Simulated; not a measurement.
# Co5Dy, a composed functional: a self-consistent calculation at fixed positions

Program: an electronic-structure code (development build), plane waves with its own PAW datasets. The cell is a known structure type with other elements put in, at an estimated volume. It was generated, and needn't be a real material.

## Input

Lengths are in Å, energies in eV and positions fractional. Keys for the starting density, mixing and convergence are left out.

```yaml
crystal:
  lattice:
    - [2.439442, 4.225234, 0.0]
    - [-2.439442, 4.225234, 0.0]
    - [0.0, 0.0, 4.082332]
  atoms:
    - { symbol: Co, position: [0.3333, 0.3334, 0.0] }
    - { symbol: Co, position: [0.6666, 0.6667, 0.0] }
    - { symbol: Co, position: [0.5, 0.5, 0.5] }
    - { symbol: Co, position: [0.5, 0.0, 0.5] }
    - { symbol: Co, position: [0.0, 0.5, 0.5] }
    - { symbol: Dy, position: [0.0, 0.0, 0.0] }
kpoints:
  mp_grid: { grid: [4, 4, 5], shift: [0.0, 0.0, 0.5] }
magnetization:
  spin_polarized: false
scf:
  occupations: { method: fermi_dirac, width: 0.0282 }
  lower_state_search: "off"
hamiltonian:
  pseudopotentials: { kind: paw }
  xc: { exchange: slater, correlation: pbe }
basis:
  ecutwfc: 420
```

## Result

- Free energy: -35478.3438 eV per cell, -5913.0573 eV per atom (its zero depends on the PAW datasets)
- Energy extrapolated to zero smearing: -35478.2738 eV per cell
- Valence electrons: 105
- k-points at the start of the run: 21
- Spin: not polarised

Electrons near each atom are the smooth valence density's integral over a sphere (radii in Å: Co 1.39, Dy 1.40). The spheres may overlap, only waves up to 11 Å⁻¹ are summed, and the values aren't ionic charges.

| Atom | Electrons |
|---|---|
| Co 1 | 16.82 |
| Co 2 | 16.82 |
| Co 3 | 16.88 |
| Co 4 | 16.88 |
| Co 5 | 16.88 |
| Dy 6 | 17.97 |

Long-wave Fourier components of the smooth valence density, as its integral over the cell times exp(-iG·r), in electrons:

| h k l | d, Å | Re | Im |
|---|---|---|---|
| 1 0 0 | 4.225 | -13.4 | 0.00 |
| 0 1 0 | 4.225 | -13.4 | 0.00 |
| 1 1 0 | 4.225 | -13.4 | 0.00 |
| 0 0 1 | 4.082 | 0.93 | 0.00 |
| 1 0 1 | 2.936 | 12.4 | 0.00 |
| 1 0 -1 | 2.936 | 12.4 | 0.00 |
| 0 1 1 | 2.936 | 12.4 | 0.00 |
| 0 1 -1 | 2.936 | 12.4 | 0.00 |
| 1 1 1 | 2.936 | 12.4 | 0.00 |
| 1 1 -1 | 2.936 | 12.4 | 0.00 |
| 1 -1 0 | 2.439 | 21.6 | 0.01 |
| 2 1 0 | 2.439 | 21.6 | 0.01 |
| 1 2 0 | 2.439 | 21.6 | -0.01 |
| 2 0 0 | 2.113 | 29.0 | -0.01 |

This state isn't known to be the ground state.
